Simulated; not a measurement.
# SOSi2H6, PBE: a self-consistent calculation at fixed positions

Program: an electronic-structure code (development build), plane waves with its own PAW datasets. The system is an isolated atom, molecule or cluster in a periodic box.

## Input

Lengths are in Å, energies in eV and positions fractional. Keys for the starting density, mixing and convergence are left out.

```yaml
crystal:
  lattice:
    - [14.113141, 0.0, 0.0]
    - [0.0, 17.50297, 0.0]
    - [0.0, 0.0, 14.057174]
  atoms:
    - { symbol: S, position: [0.486557891, 0.531266476, 0.599363302] }
    - { symbol: O, position: [0.399047935, 0.458890585, 0.552566146] }
    - { symbol: Si, position: [0.472556716, 0.383233838, 0.506716061] }
    - { symbol: Si, position: [0.502984874, 0.593521469, 0.477812108] }
    - { symbol: H, position: [0.54146657, 0.374611238, 0.561154347] }
    - { symbol: H, position: [0.501181084, 0.404990677, 0.413639123] }
    - { symbol: H, position: [0.407441826, 0.321763658, 0.505517464] }
    - { symbol: H, position: [0.600952065, 0.57419691, 0.426547507] }
    - { symbol: H, position: [0.430029253, 0.582381542, 0.400636698] }
    - { symbol: H, position: [0.503727758, 0.678236342, 0.498517854] }
kpoints:
  mp_grid: { grid: [1, 1, 1], shift: [0.0, 0.0, 0.0] }
magnetization:
  spin_polarized: false
scf:
  occupations: { method: methfessel_paxton, width: 0.0952 }
  lower_state_search: "off"
hamiltonian:
  pseudopotentials: { kind: paw }
  xc: pbe
basis:
  ecutwfc: 420
```

## Result

- Free energy: -2834.2327 eV per cell, -283.4233 eV per atom (its zero depends on the PAW datasets)
- Energy extrapolated to zero smearing: -2834.2327 eV per cell
- Valence electrons: 26
- k-points at the start of the run: 1
- Spin: not polarised

Electrons near each atom are the smooth valence density's integral over a sphere (radii in Å: S 1.32, O 0.95, Si 1.40, H 0.66). The spheres may overlap, only waves up to 11 Å⁻¹ are summed, and the values aren't ionic charges.

| Atom | Electrons |
|---|---|
| S 1 | 5.44 |
| O 2 | 5.59 |
| Si 3 | 4.62 |
| Si 4 | 4.02 |
| H 5 | 0.89 |
| H 6 | 0.77 |
| H 7 | 0.77 |
| H 8 | 0.67 |
| H 9 | 0.70 |
| H 10 | 0.70 |

Long-wave Fourier components of the smooth valence density, as its integral over the cell times exp(-iG·r), in electrons:

| h k l | d, Å | Re | Im |
|---|---|---|---|
| 0 1 0 | 17.503 | -21.7 | -1.10 |
| 1 0 0 | 14.113 | -23.3 | -4.73 |
| 0 0 1 | 14.057 | -23.1 | 3.83 |
| 1 1 0 | 10.986 | 17.8 | 4.91 |
| 1 -1 0 | 10.986 | 21.0 | 3.44 |
| 0 1 1 | 10.960 | 19.9 | -2.51 |
| 0 1 -1 | 10.960 | 18.4 | 5.01 |
| 1 0 1 | 9.960 | 22.1 | 0.91 |
| 1 0 -1 | 9.960 | 19.3 | 7.77 |
| 0 2 0 | 8.752 | 12.1 | 1.28 |
| 1 1 1 | 8.656 | -17.4 | -1.51 |
| 1 1 -1 | 8.656 | -13.6 | -7.87 |
| 1 -1 1 | 8.656 | -19.5 | 0.62 |
| 1 -1 -1 | 8.656 | -17.8 | -6.48 |

This state isn't known to be the ground state.
